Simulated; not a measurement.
# I3CsIn, PBE: a self-consistent calculation at fixed positions

Program: an electronic-structure code (development build), plane waves with its own PAW datasets. The cell is a known structure type with other elements put in, then strained and with its atoms displaced. It was generated, and needn't be a real material.

## Input

Lengths are in Å, energies in eV and positions fractional. Keys for the starting density, mixing and convergence are left out.

```yaml
crystal:
  lattice:
    - [4.30259, 2.356155, 3.621482]
    - [-4.127611, 2.442293, 3.355948]
    - [0.162087, -4.773564, 3.471731]
  atoms:
    - { symbol: I, position: [0.536833, 0.025298, 0.542415] }
    - { symbol: I, position: [0.53405, 0.495789, 0.035499] }
    - { symbol: I, position: [0.983679, 0.526975, 0.479392] }
    - { symbol: Cs, position: [0.989286, 0.994856, 0.015258] }
    - { symbol: In, position: [0.561454, 0.583718, 0.557965] }
kpoints:
  mp_grid: { grid: [3, 3, 3], shift: [0.0, 0.0, 0.5] }
magnetization:
  spin_polarized: false
scf:
  occupations: { method: fermi_dirac }
  lower_state_search: "off"
hamiltonian:
  pseudopotentials: { kind: paw }
  xc: pbe
basis:
  ecutwfc: 420
```

## Result

- Free energy: -33811.0706 eV per cell, -6762.2141 eV per atom (its zero depends on the PAW datasets)
- Energy extrapolated to zero smearing: -33811.0482 eV per cell
- Valence electrons: 73
- k-points at the start of the run: 14
- Spin: not polarised

Electrons near each atom are the smooth valence density's integral over a sphere (radii in Å: I 1.40, Cs 1.40, In 1.40). The spheres may overlap, only waves up to 11 Å⁻¹ are summed, and the values aren't ionic charges.

| Atom | Electrons |
|---|---|
| I 1 | 15.18 |
| I 2 | 15.11 |
| I 3 | 15.18 |
| Cs 4 | 6.67 |
| In 5 | 11.56 |

Long-wave Fourier components of the smooth valence density, as its integral over the cell times exp(-iG·r), in electrons:

| h k l | d, Å | Re | Im |
|---|---|---|---|
| 1 0 0 | 6.088 | -17.8 | 12.6 |
| 0 0 1 | 5.894 | -18.2 | 1.99 |
| 0 1 0 | 5.852 | -17.6 | 5.45 |
| 1 0 1 | 4.359 | -0.91 | -10.4 |
| 1 1 0 | 4.230 | -1.36 | -3.66 |
| 1 -1 0 | 4.208 | 1.60 | -4.04 |
| 0 1 -1 | 4.195 | 1.29 | -9.20 |
| 1 0 -1 | 4.120 | 1.40 | 1.27 |
| 0 1 1 | 4.112 | -0.60 | -0.42 |
| 1 -1 1 | 3.514 | 27.2 | -2.80 |
| 1 1 1 | 3.478 | 32.2 | -2.66 |
| 1 1 -1 | 3.397 | 29.8 | 1.89 |
| 1 -1 -1 | 3.342 | 29.2 | 0.02 |
| 2 0 0 | 3.044 | 37.0 | -11.6 |

This state isn't known to be the ground state.
